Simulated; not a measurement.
# Yb2Au2Sb2, r2SCAN: a self-consistent calculation at fixed positions

Program: an electronic-structure code (development build), plane waves with its own PAW datasets. The cell matches entry 1510287 of the Crystallography Open Database, at 1.049 times its volume per atom.

## Input

Lengths are in Å, energies in eV and positions fractional. Keys for the starting density, mixing and convergence are left out.

```yaml
crystal:
  lattice:
    - [4.5236558, 0.0, 0.0]
    - [-2.2618279, 3.91760583, 0.0]
    - [0.0, 0.0, 8.12368108]
  atoms:
    - { symbol: Yb, position: [0.0, 0.0, 0.25] }
    - { symbol: Yb, position: [0.0, 0.0, 0.75] }
    - { symbol: Au, position: [0.3333, 0.6667, 0.044] }
    - { symbol: Au, position: [0.6666, 0.3333, 0.544] }
    - { symbol: Sb, position: [0.3333, 0.6667, 0.48] }
    - { symbol: Sb, position: [0.6666, 0.3333, 0.98] }
kpoints:
  mp_grid: { grid: [5, 5, 3], shift: [0.0, 0.0, 0.5] }
magnetization:
  spin_polarized: true
scf:
  occupations: { method: fermi_dirac }
hamiltonian:
  pseudopotentials: { kind: paw }
  xc: r2scan
basis:
  ecutwfc: 500
```

## Result

- Free energy: -66942.2391 eV per cell, -11157.0398 eV per atom (its zero depends on the PAW datasets)
- Energy extrapolated to zero smearing: -66942.1765 eV per cell
- Valence electrons: 116
- k-points at the start of the run: 24
- Spin: collinear, with every site's spin moment under 0.01 μB

Electrons near each atom are the smooth valence density's integral over a sphere (radii in Å: Yb 1.40, Au 1.40, Sb 1.40). The spheres may overlap, only waves up to 11 Å⁻¹ are summed, and the values aren't ionic charges.

| Atom | Electrons |
|---|---|
| Yb 1 | 22.02 |
| Yb 2 | 22.02 |
| Au 3 | 18.04 |
| Au 4 | 18.04 |
| Sb 5 | 13.32 |
| Sb 6 | 13.32 |

Long-wave Fourier components of the smooth valence density, as its integral over the cell times exp(-iG·r), in electrons:

| h k l | d, Å | Re | Im |
|---|---|---|---|
| 0 0 2 | 4.062 | 7.70 | -9.77 |
| 0 1 0 | 3.918 | 12.5 | 0.00 |
| 1 0 0 | 3.918 | 12.5 | -0.01 |
| 1 -1 0 | 3.918 | 12.5 | -0.01 |
| 0 1 1 | 3.529 | 8.54 | 4.88 |
| 0 1 -1 | 3.529 | -8.54 | 4.88 |
| 1 0 1 | 3.529 | -8.54 | -4.88 |
| 1 0 -1 | 3.529 | 8.54 | -4.88 |
| 1 -1 1 | 3.529 | 8.54 | 4.88 |
| 1 -1 -1 | 3.529 | -8.54 | 4.88 |
| 0 1 2 | 2.820 | -49.3 | 3.67 |
| 0 1 -2 | 2.820 | -49.3 | -3.67 |
| 1 0 2 | 2.820 | -49.3 | 3.67 |
| 1 0 -2 | 2.820 | -49.3 | -3.68 |

This state isn't known to be the ground state.
